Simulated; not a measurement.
# CdO, PBE: a self-consistent calculation at fixed positions

Program: an electronic-structure code (development build), plane waves with its own PAW datasets. The cell matches entry 1011003 of the Crystallography Open Database, at 1.040 times its volume per atom.

## Input

Lengths are in Å, energies in eV and positions fractional. Keys for the starting density, mixing and convergence are left out.

```yaml
crystal:
  lattice:
    - [0.0, 2.380821, 2.380821]
    - [2.380821, 0.0, 2.380821]
    - [2.380821, 2.380821, 0.0]
  atoms:
    - { symbol: Cd, position: [0.0, 0.0, 0.0] }
    - { symbol: O, position: [0.5, 0.5, 0.5] }
kpoints:
  mp_grid: { grid: [7, 7, 7], shift: [0.0, 0.0, 0.0] }
magnetization:
  spin_polarized: false
scf:
  occupations: { method: fermi_dirac }
  lower_state_search: "off"
hamiltonian:
  pseudopotentials: { kind: paw }
  xc: pbe
basis:
  ecutwfc: 420
```

## Result

- Free energy: -8821.4435 eV per cell, -4410.7218 eV per atom (its zero depends on the PAW datasets)
- Energy extrapolated to zero smearing: -8821.4420 eV per cell
- Valence electrons: 26
- k-points at the start of the run: 20
- Spin: not polarised

Electrons near each atom are the smooth valence density's integral over a sphere (radii in Å: Cd 1.40, O 0.95). The spheres may overlap, only waves up to 11 Å⁻¹ are summed, and the values aren't ionic charges.

| Atom | Electrons |
|---|---|
| Cd 1 | 18.66 |
| O 2 | 5.57 |

Long-wave Fourier components of the smooth valence density, as its integral over the cell times exp(-iG·r), in electrons:

| h k l | d, Å | Re | Im |
|---|---|---|---|
| 0 0 1 | 2.749 | 8.44 | 0.00 |
| 0 1 0 | 2.749 | 8.44 | 0.00 |
| 1 0 0 | 2.749 | 8.44 | 0.00 |
| 1 1 1 | 2.749 | 8.44 | 0.00 |
| 0 1 1 | 2.381 | 14.9 | 0.00 |
| 1 0 1 | 2.381 | 14.9 | 0.00 |
| 1 1 0 | 2.381 | 14.9 | 0.00 |
| 0 1 -1 | 1.683 | 9.51 | 0.00 |
| 1 0 -1 | 1.683 | 9.51 | 0.00 |
| 1 1 2 | 1.683 | 9.51 | 0.00 |
| 1 -1 0 | 1.683 | 9.51 | 0.00 |
| 1 2 1 | 1.683 | 9.51 | 0.00 |
| 2 1 1 | 1.683 | 9.51 | 0.00 |
| 0 1 2 | 1.436 | 3.83 | 0.00 |

This state isn't known to be the ground state.
